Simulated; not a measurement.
# P6CoReSr2, PBE: a self-consistent calculation at fixed positions

Program: an electronic-structure code (development build), plane waves with its own PAW datasets. The cell is a known structure type with other elements put in, at an estimated volume. It was generated, and needn't be a real material.

## Input

Lengths are in Å, energies in eV and positions fractional. Keys for the starting density, mixing and convergence are left out.

```yaml
crystal:
  lattice:
    - [0.0, 6.282794, 0.0]
    - [6.282794, 0.0, 0.0]
    - [3.141397, 3.141397, -4.490146]
  atoms:
    - { symbol: P, position: [0.2282, 0.2897, 0.0] }
    - { symbol: P, position: [0.2897, 0.7718, 0.0] }
    - { symbol: P, position: [0.7718, 0.7103, 0.0] }
    - { symbol: P, position: [0.7103, 0.2282, 0.0] }
    - { symbol: Co, position: [0.0, 0.0, 0.0], spin: 3.0 }
    - { symbol: Re, position: [0.5, 0.5, 0.0], spin: 2.0 }
    - { symbol: Sr, position: [0.75, 0.25, 0.5] }
    - { symbol: Sr, position: [0.25, 0.75, 0.5] }
    - { symbol: P, position: [0.2575, 0.2575, 0.485] }
    - { symbol: P, position: [0.7425, 0.7425, 0.515] }
kpoints:
  mp_grid: { grid: [4, 4, 4], shift: [0.0, 0.0, 0.5] }
magnetization:
  spin_polarized: true
scf:
  occupations: { method: fermi_dirac, width: 0.012 }
hamiltonian:
  pseudopotentials: { kind: paw }
  xc: pbe
basis:
  ecutwfc: 420
```

## Result

- Free energy: -27614.8512 eV per cell, -2761.4851 eV per atom (its zero depends on the PAW datasets)
- Energy extrapolated to zero smearing: -27614.8489 eV per cell
- Valence electrons: 82
- k-points at the start of the run: 32 (the crystal's symmetry wasn't imposed)
- Spin: collinear
- Total spin moment of the cell: about 1.0 μB

Electrons near each atom are the smooth valence density's integral over a sphere (radii in Å: P 1.39, Co 1.39, Re 1.40, Sr 1.40). The spheres may overlap, only waves up to 11 Å⁻¹ are summed, and the values aren't ionic charges. The spin moments are the program's own, from other spheres that don't overlap.

| Atom | Electrons | Spin moment, μB |
|---|---|---|
| P 1 | 4.85 | 0.01 |
| P 2 | 4.85 | 0.01 |
| P 3 | 4.85 | 0.01 |
| P 4 | 4.85 | 0.01 |
| Co 5 | 17.09 | 0.69 |
| Re 6 | 15.02 | 0.03 |
| Sr 7 | 8.13 | 0.01 |
| Sr 8 | 8.13 | 0.01 |
| P 9 | 4.81 | 0.02 |
| P 10 | 4.81 | 0.02 |

Long-wave Fourier components of the smooth valence density, as its integral over the cell times exp(-iG·r), in electrons:

| h k l | d, Å | Re | Im |
|---|---|---|---|
| 0 1 0 | 5.148 | 2.03 | 0.00 |
| 0 1 1 | 5.148 | 2.03 | 0.00 |
| 1 0 0 | 5.148 | 2.03 | 0.00 |
| 1 0 1 | 5.148 | 2.03 | 0.00 |
| 0 0 1 | 4.490 | 18.9 | 0.00 |
| 1 1 1 | 4.443 | 18.4 | 0.00 |
| 1 -1 0 | 4.443 | 18.4 | 0.00 |
| 1 1 0 | 3.158 | 27.1 | 0.00 |
| 1 1 2 | 3.158 | 27.1 | 0.00 |
| 1 -1 1 | 3.158 | 27.1 | 0.00 |
| 1 -1 -1 | 3.158 | 27.1 | 0.00 |
| 0 2 1 | 3.141 | 28.0 | 0.00 |
| 2 0 1 | 3.141 | 28.0 | 0.00 |
| 0 1 2 | 2.702 | 4.64 | 0.00 |

This state isn't known to be the ground state.
